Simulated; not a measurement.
# Rb2H6, r2SCAN: a self-consistent calculation at fixed positions

Program: an electronic-structure code (development build), plane waves with its own PAW datasets. The cell is a known structure type with other elements put in, at an estimated volume, with no exact symmetry. It was generated, and needn't be a real material.

## Input

Lengths are in Å, energies in eV and positions fractional. Keys for the starting density, mixing and convergence are left out.

```yaml
crystal:
  lattice:
    - [2.74465803, 4.7689735, 0.02535969]
    - [-2.82899375, 4.81766427, -0.05804582]
    - [0.10199147, -3.2122618, 4.8987558]
  atoms:
    - { symbol: Rb, position: [0.992998, 0.002804, 0.994645] }
    - { symbol: Rb, position: [0.498017, 0.498199, 0.486419] }
    - { symbol: H, position: [0.863438, 0.61618, 0.740373] }
    - { symbol: H, position: [0.268691, 0.871075, 0.747793] }
    - { symbol: H, position: [0.60698, 0.253744, 0.750164] }
    - { symbol: H, position: [0.110342, 0.382648, 0.239716] }
    - { symbol: H, position: [0.743296, 0.103671, 0.211854] }
    - { symbol: H, position: [0.361903, 0.764001, 0.252858] }
kpoints:
  mp_grid: { grid: [4, 4, 4], shift: [0.0, 0.5, 0.5] }
magnetization:
  spin_polarized: false
scf:
  occupations: { method: fermi_dirac }
  lower_state_search: "off"
hamiltonian:
  pseudopotentials: { kind: paw }
  xc: r2scan
basis:
  ecutwfc: 500
```

## Result

- Free energy: -6638.8170 eV per cell, -829.8521 eV per atom (its zero depends on the PAW datasets)
- Energy extrapolated to zero smearing: -6638.7615 eV per cell
- Valence electrons: 24
- k-points at the start of the run: 32
- Spin: not polarised

Electrons near each atom are the smooth valence density's integral over a sphere (radii in Å: Rb 1.40, H 0.66). The spheres may overlap, only waves up to 11 Å⁻¹ are summed, and the values aren't ionic charges.

| Atom | Electrons |
|---|---|
| Rb 1 | 7.64 |
| Rb 2 | 7.63 |
| H 3 | 0.57 |
| H 4 | 0.57 |
| H 5 | 0.56 |
| H 6 | 0.57 |
| H 7 | 0.57 |
| H 8 | 0.57 |

Long-wave Fourier components of the smooth valence density, as its integral over the cell times exp(-iG·r), in electrons:

| h k l | d, Å | Re | Im |
|---|---|---|---|
| 0 0 1 | 4.886 | 0.22 | -0.29 |
| 1 0 0 | 4.576 | -0.18 | 0.16 |
| 0 1 0 | 4.568 | 0.05 | -0.08 |
| 1 1 -1 | 4.564 | -0.03 | 0.49 |
| 0 1 -1 | 4.103 | 12.0 | -0.75 |
| 1 1 0 | 3.999 | 11.6 | 0.23 |
| 1 0 -1 | 3.963 | 11.7 | 0.06 |
| 1 0 1 | 2.941 | 7.50 | 0.61 |
| 1 1 -2 | 2.920 | 7.36 | -0.66 |
| 0 1 1 | 2.884 | 7.53 | 0.16 |
| 1 2 -1 | 2.793 | 5.71 | -0.28 |
| 1 -1 0 | 2.786 | 5.51 | 0.18 |
| 2 1 -1 | 2.751 | 5.51 | -0.07 |
| 0 1 -2 | 2.543 | 0.21 | 0.24 |

This state isn't known to be the ground state.
